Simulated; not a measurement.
# Mo2Ni8, LDA with spin-orbit coupling: a self-consistent calculation at fixed positions

Program: an electronic-structure code (development build), plane waves with its own PAW datasets. The cell is strained, with displaced atoms. It was generated, and needn't be a real material.

## Input

Lengths are in Å, energies in eV and positions fractional. Keys for the starting density, mixing and convergence are left out.

```yaml
crystal:
  lattice:
    - [-2.827474, 2.798831, 5.259923]
    - [2.839658, -2.825519, 1.774103]
    - [2.818978, 2.791495, 1.752687]
  atoms:
    - { symbol: Mo, position: [0.027718, 0.004059, 0.026751] }
    - { symbol: Mo, position: [0.546518, 0.456906, 0.993009] }
    - { symbol: Ni, position: [0.381504, 0.232133, 0.585403] }
    - { symbol: Ni, position: [0.893994, 0.717319, 0.63285] }
    - { symbol: Ni, position: [0.20572, 0.599432, 0.818716] }
    - { symbol: Ni, position: [0.706701, 0.141847, 0.722943] }
    - { symbol: Ni, position: [0.087082, 0.294313, 0.378717] }
    - { symbol: Ni, position: [0.632862, 0.78358, 0.346077] }
    - { symbol: Ni, position: [0.317974, 0.881561, 0.194557] }
    - { symbol: Ni, position: [0.785518, 0.370225, 0.221257] }
kpoints:
  mp_grid: { grid: [3, 5, 5], shift: [0.0, 0.0, 0.0] }
magnetization:
  noncollinear: true
  spin_orbit: true
scf:
  occupations: { method: fermi_dirac, width: 0.0509 }
hamiltonian:
  pseudopotentials: { kind: paw_fr }
  xc: lda
basis:
  ecutwfc: 420
```

## Result

- Free energy: -55875.8051 eV per cell, -5587.5805 eV per atom (its zero depends on the PAW datasets)
- Energy extrapolated to zero smearing: -55875.7626 eV per cell
- Valence electrons: 172
- k-points at the start of the run: 38
- Spin: spinor wavefunctions, with every site's spin moment under 0.01 μB

Electrons near each atom are the smooth valence density's integral over a sphere (radii in Å: Mo 1.40, Ni 1.38). The spheres may overlap, only waves up to 11 Å⁻¹ are summed, and the values aren't ionic charges.

| Atom | Electrons |
|---|---|
| Mo 1 | 13.12 |
| Mo 2 | 13.31 |
| Ni 3 | 18.29 |
| Ni 4 | 18.36 |
| Ni 5 | 18.08 |
| Ni 6 | 18.49 |
| Ni 7 | 18.32 |
| Ni 8 | 18.22 |
| Ni 9 | 18.12 |
| Ni 10 | 18.68 |

Long-wave Fourier components of the smooth valence density, as the integral over the cell of the density times exp(-iG·r), in electrons:

| h k l | d, Å | Re | Im |
|---|---|---|---|
| 1 0 0 | 5.963 | 1.10 | 5.14 |
| 0 1 0 | 4.116 | -4.11 | -6.66 |
| 1 0 1 | 4.074 | 1.17 | -4.75 |
| 1 -1 0 | 3.999 | -6.40 | -3.77 |
| 0 0 1 | 3.970 | -11.8 | -5.63 |
| 0 1 1 | 3.326 | -1.43 | 4.34 |
| 1 1 0 | 2.991 | -2.94 | -0.42 |
| 1 1 1 | 2.991 | -20.9 | -4.40 |
| 2 0 0 | 2.982 | -21.6 | -3.81 |
| 2 0 1 | 2.971 | -9.16 | -10.8 |
| 2 -1 0 | 2.860 | 5.29 | 7.46 |
| 1 0 -1 | 2.853 | -2.79 | -9.64 |
| 1 -1 -1 | 2.826 | -20.9 | -3.37 |
| 1 -1 1 | 2.808 | -5.23 | -3.63 |

This state isn't known to be the ground state.
